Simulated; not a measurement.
# Br6B2, RPBE: a self-consistent calculation at fixed positions

Program: an electronic-structure code (development build), plane waves with its own PAW datasets. The cell matches entry 1511461 of the Crystallography Open Database, at 1.010 times its volume per atom.

## Input

Lengths are in Å, energies in eV and positions fractional. Keys for the starting density, mixing and convergence are left out.

```yaml
crystal:
  lattice:
    - [6.42728916, 0.0, 0.0]
    - [-3.21364458, 5.56619696, 0.0]
    - [0.0, 0.0, 6.88681124]
  atoms:
    - { symbol: Br, position: [0.3333, 0.0, 0.25] }
    - { symbol: Br, position: [0.3333, 0.3333, 0.75] }
    - { symbol: Br, position: [0.0, 0.3333, 0.25] }
    - { symbol: Br, position: [0.6667, 0.0, 0.75] }
    - { symbol: Br, position: [0.6667, 0.6667, 0.25] }
    - { symbol: Br, position: [0.0, 0.6667, 0.75] }
    - { symbol: B, position: [0.3333, 0.6667, 0.25] }
    - { symbol: B, position: [0.6666, 0.3333, 0.75] }
kpoints:
  mp_grid: { grid: [3, 3, 3], shift: [0.0, 0.0, 0.0] }
magnetization:
  spin_polarized: false
scf:
  occupations: { method: gaussian, width: 0.1482 }
  lower_state_search: "off"
hamiltonian:
  pseudopotentials: { kind: paw }
  xc: rpbe
basis:
  ecutwfc: 420
```

## Result

- Free energy: -17052.5386 eV per cell, -2131.5673 eV per atom (its zero depends on the PAW datasets)
- Energy extrapolated to zero smearing: -17052.5386 eV per cell
- Valence electrons: 48
- k-points at the start of the run: 10
- Spin: not polarised

Electrons near each atom are the smooth valence density's integral over a sphere (radii in Å: Br 1.40, B 1.15). The spheres may overlap, only waves up to 11 Å⁻¹ are summed, and the values aren't ionic charges.

| Atom | Electrons |
|---|---|
| Br 1 | 6.02 |
| Br 2 | 6.02 |
| Br 3 | 6.02 |
| Br 4 | 6.02 |
| Br 5 | 6.02 |
| Br 6 | 6.02 |
| B 7 | 2.34 |
| B 8 | 2.34 |

Long-wave Fourier components of the smooth valence density, as its integral over the cell times exp(-iG·r), in electrons:

| h k l | d, Å | Re | Im |
|---|---|---|---|
| 0 1 0 | 5.566 | -2.15 | 0.00 |
| 1 0 0 | 5.566 | -2.15 | 0.00 |
| 1 -1 0 | 5.566 | -2.15 | 0.00 |
| 0 1 1 | 4.329 | 3.17 | 0.00 |
| 0 1 -1 | 4.329 | -3.17 | 0.00 |
| 1 0 1 | 4.329 | -3.17 | 0.00 |
| 1 0 -1 | 4.329 | 3.17 | 0.00 |
| 1 -1 1 | 4.329 | 3.17 | 0.00 |
| 1 -1 -1 | 4.329 | -3.17 | 0.00 |
| 0 0 2 | 3.443 | -23.8 | 0.00 |
| 1 1 0 | 3.214 | -7.07 | 0.00 |
| 1 -2 0 | 3.214 | -7.07 | 0.00 |
| 2 -1 0 | 3.214 | -7.07 | 0.00 |
| 0 1 2 | 2.928 | 1.21 | 0.00 |

This state isn't known to be the ground state.
